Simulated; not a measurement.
# Ir4Sn8B, r2SCAN: a self-consistent calculation at fixed positions

Program: an electronic-structure code (development build), plane waves with its own PAW datasets. The cell is a crystal's, with a point defect. It was generated, and needn't be a real material.

## Input

Lengths are in Å, energies in eV and positions fractional. Keys for the starting density, mixing and convergence are left out.

```yaml
crystal:
  lattice:
    - [-3.215509, -0.134431, 3.118976]
    - [3.141522, -6.3724, 3.313851]
    - [3.485413, 6.447428, 3.120017]
  atoms:
    - { symbol: Ir, position: [0.008873, 0.001077, 0.011531] }
    - { symbol: Ir, position: [0.984096, 0.502592, 0.52103] }
    - { symbol: Ir, position: [0.513563, 0.017637, 0.498305] }
    - { symbol: Ir, position: [0.535142, 0.485867, 0.990977] }
    - { symbol: Sn, position: [0.062771, 0.150356, 0.368946] }
    - { symbol: Sn, position: [0.00439, 0.640579, 0.852539] }
    - { symbol: Sn, position: [0.484782, 0.120143, 0.868471] }
    - { symbol: Sn, position: [0.502082, 0.64589, 0.398606] }
    - { symbol: Sn, position: [0.962391, 0.374109, 0.098616] }
    - { symbol: Sn, position: [0.022248, 0.851686, 0.618631] }
    - { symbol: Sn, position: [0.541247, 0.418576, 0.606362] }
    - { symbol: Sn, position: [0.494728, 0.875222, 0.154064] }
    - { symbol: B, position: [0.004185, 0.269015, 0.737092] }
kpoints:
  mp_grid: { grid: [4, 3, 3], shift: [0.0, 0.5, 0.5] }
magnetization:
  spin_polarized: false
scf:
  occupations: { method: fermi_dirac }
  lower_state_search: "off"
hamiltonian:
  pseudopotentials: { kind: paw }
  xc: r2scan
basis:
  ecutwfc: 500
```

## Result

- Free energy: -96256.0833 eV per cell, -7404.3141 eV per atom (its zero depends on the PAW datasets)
- Energy extrapolated to zero smearing: -96256.0062 eV per cell
- Valence electrons: 183
- k-points at the start of the run: 19
- Spin: not polarised

Electrons near each atom are the smooth valence density's integral over a sphere (radii in Å: Ir 1.40, Sn 1.40, B 1.15). The spheres may overlap, only waves up to 11 Å⁻¹ are summed, and the values aren't ionic charges.

| Atom | Electrons |
|---|---|
| Ir 1 | 16.09 |
| Ir 2 | 16.53 |
| Ir 3 | 16.10 |
| Ir 4 | 16.16 |
| Sn 5 | 12.39 |
| Sn 6 | 12.42 |
| Sn 7 | 12.29 |
| Sn 8 | 12.36 |
| Sn 9 | 12.48 |
| Sn 10 | 12.36 |
| Sn 11 | 12.62 |
| Sn 12 | 12.30 |
| B 13 | 2.22 |

Long-wave Fourier components of the smooth valence density, as its integral over the cell times exp(-iG·r), in electrons:

| h k l | d, Å | Re | Im |
|---|---|---|---|
| 0 0 1 | 7.542 | -4.41 | 5.48 |
| 0 1 0 | 7.435 | -2.79 | -0.82 |
| 0 1 -1 | 6.401 | 4.60 | 3.09 |
| 0 1 1 | 4.616 | 1.81 | -12.6 |
| 1 0 0 | 4.472 | 1.57 | 2.74 |
| 1 0 -1 | 3.950 | 5.42 | -3.03 |
| 0 1 -2 | 3.896 | -9.59 | -8.53 |
| 0 2 -1 | 3.851 | -2.42 | 3.17 |
| 1 1 0 | 3.850 | -1.18 | -12.5 |
| 1 -1 0 | 3.814 | -2.89 | -9.85 |
| 1 1 -1 | 3.772 | 49.7 | -1.41 |
| 0 0 2 | 3.771 | 47.4 | -2.99 |
| 1 0 1 | 3.751 | 2.03 | 7.09 |
| 0 2 0 | 3.717 | 41.2 | -1.45 |

This state isn't known to be the ground state.
